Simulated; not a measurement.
# Sb4, PBEsol with spin-orbit coupling: a self-consistent calculation at fixed positions

Program: an electronic-structure code (development build), plane waves with its own PAW datasets. The cell is strained, with displaced atoms. It was generated, and needn't be a real material.

## Input

Lengths are in Å, energies in eV and positions fractional. Keys for the starting density, mixing and convergence are left out.

```yaml
crystal:
  lattice:
    - [6.522814, 3.983821, 0.14308]
    - [-2.006659, 3.693508, 0.181384]
    - [4.214617, 0.664322, 11.269585]
  atoms:
    - { symbol: Sb, position: [0.048488, 0.545687, 0.239241] }
    - { symbol: Sb, position: [0.585072, 0.122663, 0.255227] }
    - { symbol: Sb, position: [0.450426, 0.908106, 0.743031] }
    - { symbol: Sb, position: [0.959789, 0.414341, 0.758946] }
kpoints:
  mp_grid: { grid: [3, 4, 2], shift: [0.0, 0.5, 0.0] }
magnetization:
  noncollinear: true
  spin_orbit: true
scf:
  occupations: { method: fermi_dirac }
hamiltonian:
  pseudopotentials: { kind: paw_fr }
  xc: pbesol
basis:
  ecutwfc: 420
```

## Result

- Free energy: -25631.8083 eV per cell, -6407.9521 eV per atom (its zero depends on the PAW datasets)
- Energy extrapolated to zero smearing: -25631.6206 eV per cell
- Valence electrons: 60
- k-points at the start of the run: 12
- Spin: spinor wavefunctions, with every site's spin moment under 0.01 μB

Electrons near each atom are the smooth valence density's integral over a sphere (radii in Å: Sb 1.40). The spheres may overlap, only waves up to 11 Å⁻¹ are summed, and the values aren't ionic charges.

| Atom | Electrons |
|---|---|
| Sb 1 | 12.73 |
| Sb 2 | 12.73 |
| Sb 3 | 12.73 |
| Sb 4 | 12.73 |

Long-wave Fourier components of the smooth valence density, as its integral over the cell times exp(-iG·r), in electrons:

| h k l | d, Å | Re | Im |
|---|---|---|---|
| 0 0 1 | 11.253 | 0.67 | 0.01 |
| 1 0 1 | 7.303 | 6.15 | -1.16 |
| 1 0 0 | 7.151 | 1.49 | 2.06 |
| 0 0 2 | 5.626 | -49.5 | -0.55 |
| 1 0 2 | 5.444 | -2.84 | -1.83 |
| 1 0 -1 | 5.259 | -0.99 | 0.82 |
| 0 1 0 | 4.180 | -2.88 | -4.18 |
| 0 1 -1 | 4.056 | 2.96 | -2.49 |
| 1 0 3 | 3.937 | -8.85 | 1.02 |
| 1 0 -2 | 3.819 | 0.28 | -1.68 |
| 2 0 1 | 3.815 | -25.5 | 3.93 |
| 0 1 1 | 3.794 | -6.43 | 2.17 |
| 0 0 3 | 3.751 | -1.44 | -0.02 |
| 1 1 0 | 3.748 | -24.9 | 0.36 |

A later search on this cell and these settings reached a lower state, so the state above isn't the ground state.
